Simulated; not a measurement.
# Sm2Tl2, r2SCAN: a self-consistent calculation at fixed positions

Program: an electronic-structure code (development build), plane waves with its own PAW datasets. The cell matches entry 1539749 of the Crystallography Open Database, at 1.034 times its volume per atom.

## Input

Lengths are in Å, energies in eV and positions fractional. Keys for the starting density, mixing and convergence are left out.

```yaml
crystal:
  lattice:
    - [5.113091, 0.0, 0.0]
    - [0.0, 5.113091, 0.0]
    - [0.0, 0.0, 4.369939]
  atoms:
    - { symbol: Sm, position: [0.5, 0.5, 0.0] }
    - { symbol: Tl, position: [0.0, 0.5, 0.5] }
    - { symbol: Tl, position: [0.5, 0.0, 0.5] }
    - { symbol: Sm, position: [0.0, 0.0, 0.0] }
kpoints:
  mp_grid: { grid: [4, 4, 4], shift: [0.0, 0.0, 0.5] }
magnetization:
  spin_polarized: false
scf:
  occupations: { method: fermi_dirac }
  lower_state_search: standard
hamiltonian:
  pseudopotentials: { kind: paw }
  xc: r2scan
basis:
  ecutwfc: 500
```

## Result

- Free energy: -39425.4726 eV per cell, -9856.3682 eV per atom (its zero depends on the PAW datasets)
- Energy extrapolated to zero smearing: -39425.3158 eV per cell
- Valence electrons: 58
- k-points at the start of the run: 32 (the crystal's symmetry wasn't imposed)
- Spin: not polarised

Electrons near each atom are the smooth valence density's integral over a sphere (radii in Å: Sm 1.40, Tl 1.40). The spheres may overlap, only waves up to 11 Å⁻¹ are summed, and the values aren't ionic charges.

| Atom | Electrons |
|---|---|
| Sm 1 | 13.69 |
| Tl 2 | 11.42 |
| Tl 3 | 11.42 |
| Sm 4 | 13.69 |

Long-wave Fourier components of the smooth valence density, as its integral over the cell times exp(-iG·r), in electrons:

| h k l | d, Å | Re | Im |
|---|---|---|---|
| 0 0 1 | 4.370 | 4.04 | 0.00 |
| 1 1 0 | 3.615 | 3.57 | 0.00 |
| 1 -1 0 | 3.615 | 3.57 | 0.00 |
| 1 1 1 | 2.786 | 28.7 | 0.00 |
| 1 1 -1 | 2.786 | 28.7 | 0.00 |
| 1 -1 1 | 2.786 | 28.7 | 0.00 |
| 1 -1 -1 | 2.786 | 28.7 | 0.00 |
| 0 2 0 | 2.557 | 26.1 | 0.00 |
| 2 0 0 | 2.557 | 26.1 | 0.00 |
| 0 2 1 | 2.207 | 3.32 | 0.00 |
| 0 2 -1 | 2.207 | 3.32 | 0.00 |
| 2 0 1 | 2.207 | 3.35 | 0.00 |
| 2 0 -1 | 2.207 | 3.35 | 0.00 |
| 0 0 2 | 2.185 | 20.6 | 0.00 |

This state isn't known to be the ground state.
